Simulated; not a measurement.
# Bi2O2I2, PBE: a self-consistent calculation at fixed positions

Program: an electronic-structure code (development build), plane waves with its own PAW datasets. The cell is strained, with displaced atoms. It was generated, and needn't be a real material.

## Input

Lengths are in Å, energies in eV and positions fractional. Keys for the starting density, mixing and convergence are left out.

```yaml
crystal:
  lattice:
    - [4.042281, 0.084324, 0.036782]
    - [0.084324, 4.057885, -0.111512]
    - [0.064841, -0.196578, 7.154793]
  atoms:
    - { symbol: Bi, position: [0.997304, 0.492854, 0.139981] }
    - { symbol: Bi, position: [0.475201, 0.010964, 0.867189] }
    - { symbol: O, position: [0.956163, 0.00895, 0.011309] }
    - { symbol: O, position: [0.502387, 0.538986, 0.004608] }
    - { symbol: I, position: [0.026206, 0.456562, 0.646811] }
    - { symbol: I, position: [0.504037, 0.005211, 0.317186] }
kpoints:
  mp_grid: { grid: [5, 5, 3], shift: [0.5, 0.5, 0.5] }
magnetization:
  spin_polarized: false
scf:
  occupations: { method: fermi_dirac }
  lower_state_search: "off"
hamiltonian:
  pseudopotentials: { kind: paw }
  xc: pbe
basis:
  ecutwfc: 420
```

## Result

- Free energy: -40951.4999 eV per cell, -6825.2500 eV per atom (its zero depends on the PAW datasets)
- Energy extrapolated to zero smearing: -40951.4979 eV per cell
- Valence electrons: 76
- k-points at the start of the run: 38
- Spin: not polarised

Electrons near each atom are the smooth valence density's integral over a sphere (radii in Å: Bi 1.40, O 0.95, I 1.40). The spheres may overlap, only waves up to 11 Å⁻¹ are summed, and the values aren't ionic charges.

| Atom | Electrons |
|---|---|
| Bi 1 | 12.85 |
| Bi 2 | 12.81 |
| O 3 | 5.75 |
| O 4 | 5.74 |
| I 5 | 15.19 |
| I 6 | 15.26 |

Long-wave Fourier components of the smooth valence density, as its integral over the cell times exp(-iG·r), in electrons:

| h k l | d, Å | Re | Im |
|---|---|---|---|
| 0 0 1 | 7.146 | 12.9 | -2.70 |
| 0 1 0 | 4.051 | 0.59 | -3.96 |
| 1 0 0 | 4.039 | -0.25 | -1.66 |
| 0 1 -1 | 3.611 | 0.11 | 8.11 |
| 0 0 2 | 3.573 | -3.88 | -3.36 |
| 1 0 1 | 3.547 | 0.46 | 7.23 |
| 1 0 -1 | 3.487 | -5.57 | -4.07 |
| 0 1 1 | 3.443 | 4.65 | -3.50 |
| 1 1 0 | 2.923 | -26.3 | -1.78 |
| 1 -1 0 | 2.801 | -24.2 | 4.89 |
| 0 1 -2 | 2.756 | -1.06 | -27.6 |
| 1 1 -1 | 2.730 | 6.89 | -1.39 |
| 1 0 2 | 2.703 | 2.54 | -28.1 |
| 1 1 1 | 2.681 | 9.71 | 0.45 |

This state isn't known to be the ground state.
